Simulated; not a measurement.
# Pd6Ta2, a composed functional: a self-consistent calculation at fixed positions

Program: an electronic-structure code (development build), plane waves with its own PAW datasets. The cell is strained, with displaced atoms. It was generated, and needn't be a real material.

## Input

Lengths are in Å, energies in eV and positions fractional. Keys for the starting density, mixing and convergence are left out.

```yaml
crystal:
  lattice:
    - [-2.006301, 5.776829, 3.868234]
    - [3.8945, -0.02554, -0.020174]
    - [1.955221, 1.94391, -3.919777]
  atoms:
    - { symbol: Pd, position: [0.391818, 0.271609, 0.841283] }
    - { symbol: Pd, position: [0.8944, 0.286447, 0.366186] }
    - { symbol: Pd, position: [0.115351, 0.742019, 0.69722] }
    - { symbol: Pd, position: [0.586353, 0.748762, 0.10487] }
    - { symbol: Ta, position: [0.962412, 0.983328, 0.963723] }
    - { symbol: Ta, position: [0.519618, 0.004714, 0.529863] }
    - { symbol: Pd, position: [0.268338, 0.514491, 0.301802] }
    - { symbol: Pd, position: [0.746981, 0.572308, 0.701892] }
kpoints:
  mp_grid: { grid: [2, 3, 3], shift: [0, 0, 0] }
magnetization:
  spin_polarized: false
scf:
  occupations: { method: fermi_dirac, width: 0.0118 }
hamiltonian:
  pseudopotentials: { kind: paw }
  xc:
    exchange: pbe
    correlation: pbe
    exx: { coeff: 0.375, omega: 0.282 }
basis:
  ecutwfc: 420
```

## Result

The hybrid ran on the mesh above. Its free energy and density were then corrected to a 3×5×4 mesh, by adding the change that a PBE run showed between the two meshes.

- Free energy: -61727.3173 eV per cell, -7715.9147 eV per atom (its zero depends on the PAW datasets)
- Valence electrons: 134
- k-points at the start of the run: 10
- Spin: not polarised

Electrons near each atom are the smooth valence density's integral over a sphere (radii in Å: Pd 1.40, Ta 1.40). The spheres may overlap, only waves up to 11 Å⁻¹ are summed, and the values aren't ionic charges.

| Atom | Electrons |
|---|---|
| Pd 1 | 17.85 |
| Pd 2 | 17.71 |
| Pd 3 | 17.71 |
| Pd 4 | 17.84 |
| Ta 5 | 11.20 |
| Ta 6 | 11.31 |
| Pd 7 | 17.74 |
| Pd 8 | 17.96 |

Long-wave Fourier components of the smooth valence density, as the integral over the cell of the density times exp(-iG·r), in electrons:

| h k l | d, Å | Re | Im |
|---|---|---|---|
| 1 0 0 | 6.881 | -4.05 | 1.43 |
| 0 0 1 | 4.337 | -4.09 | 10.1 |
| 1 0 -1 | 3.896 | -9.12 | -2.01 |
| 1 -1 -1 | 3.498 | -19.1 | -7.41 |
| 1 0 1 | 3.478 | -9.36 | 0.78 |
| 0 1 0 | 3.469 | -15.0 | 7.90 |
| 2 0 0 | 3.440 | 1.84 | 4.97 |
| 1 -1 0 | 3.408 | 3.17 | 4.18 |
| 0 1 1 | 3.387 | 1.22 | 10.7 |
| 2 -1 -1 | 2.905 | 0.14 | 3.22 |
| 2 0 -1 | 2.877 | 3.59 | -2.23 |
| 1 1 0 | 2.858 | -2.56 | 2.38 |
| 2 -1 0 | 2.760 | -10.8 | -0.37 |
| 1 1 1 | 2.723 | -11.1 | -2.62 |

This state isn't known to be the ground state.
